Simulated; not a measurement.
# KScS2, r2SCAN: a self-consistent calculation at fixed positions

Program: an electronic-structure code (development build), plane waves with its own PAW datasets. The cell is a known structure type with other elements put in, then strained and with its atoms displaced. It was generated, and needn't be a real material.

## Input

Lengths are in Å, energies in eV and positions fractional. Keys for the starting density, mixing and convergence are left out.

```yaml
crystal:
  lattice:
    - [1.738513, 3.313233, -0.011145]
    - [-1.837605, 3.370444, 0.096654]
    - [-0.179535, -2.130541, 7.063236]
  atoms:
    - { symbol: K, position: [0.016582, 0.996143, 0.999969] }
    - { symbol: Sc, position: [0.468796, 0.515842, 0.494586] }
    - { symbol: S, position: [0.16416, 0.264895, 0.701889] }
    - { symbol: S, position: [0.745085, 0.785115, 0.323191] }
kpoints:
  mp_grid: { grid: [6, 6, 3], shift: [0.0, 0.5, 0.0] }
magnetization:
  spin_polarized: false
scf:
  occupations: { method: fermi_dirac }
  lower_state_search: "off"
hamiltonian:
  pseudopotentials: { kind: paw }
  xc: r2scan
basis:
  ecutwfc: 500
```

## Result

- Free energy: -5502.2981 eV per cell, -1375.5745 eV per atom (its zero depends on the PAW datasets)
- Energy extrapolated to zero smearing: -5502.2981 eV per cell
- Valence electrons: 32
- k-points at the start of the run: 54
- Spin: not polarised

Electrons near each atom are the smooth valence density's integral over a sphere (radii in Å: K 1.40, Sc 1.40, S 1.32). The spheres may overlap, only waves up to 11 Å⁻¹ are summed, and the values aren't ionic charges.

| Atom | Electrons |
|---|---|
| K 1 | 7.91 |
| Sc 2 | 9.72 |
| S 3 | 5.48 |
| S 4 | 5.56 |

Long-wave Fourier components of the smooth valence density, as its integral over the cell times exp(-iG·r), in electrons:

| h k l | d, Å | Re | Im |
|---|---|---|---|
| 0 0 1 | 7.080 | -5.73 | 0.03 |
| 0 0 2 | 3.540 | 7.84 | 1.27 |
| 1 1 -1 | 3.287 | -0.90 | -0.78 |
| 1 1 0 | 3.209 | 6.20 | -0.54 |
| 0 1 0 | 3.183 | -0.82 | 0.73 |
| 1 0 0 | 3.060 | 0.29 | -1.35 |
| 1 0 -1 | 3.018 | 6.21 | -1.46 |
| 0 1 -1 | 3.000 | 6.16 | -0.31 |
| 0 1 1 | 2.815 | 15.0 | -1.32 |
| 1 1 -2 | 2.796 | 14.8 | 1.03 |
| 1 1 1 | 2.658 | 1.63 | -0.94 |
| 1 0 1 | 2.638 | 13.1 | 1.47 |
| 1 0 -2 | 2.559 | 0.56 | -0.32 |
| 0 1 -2 | 2.474 | 1.22 | 0.97 |

This state isn't known to be the ground state.
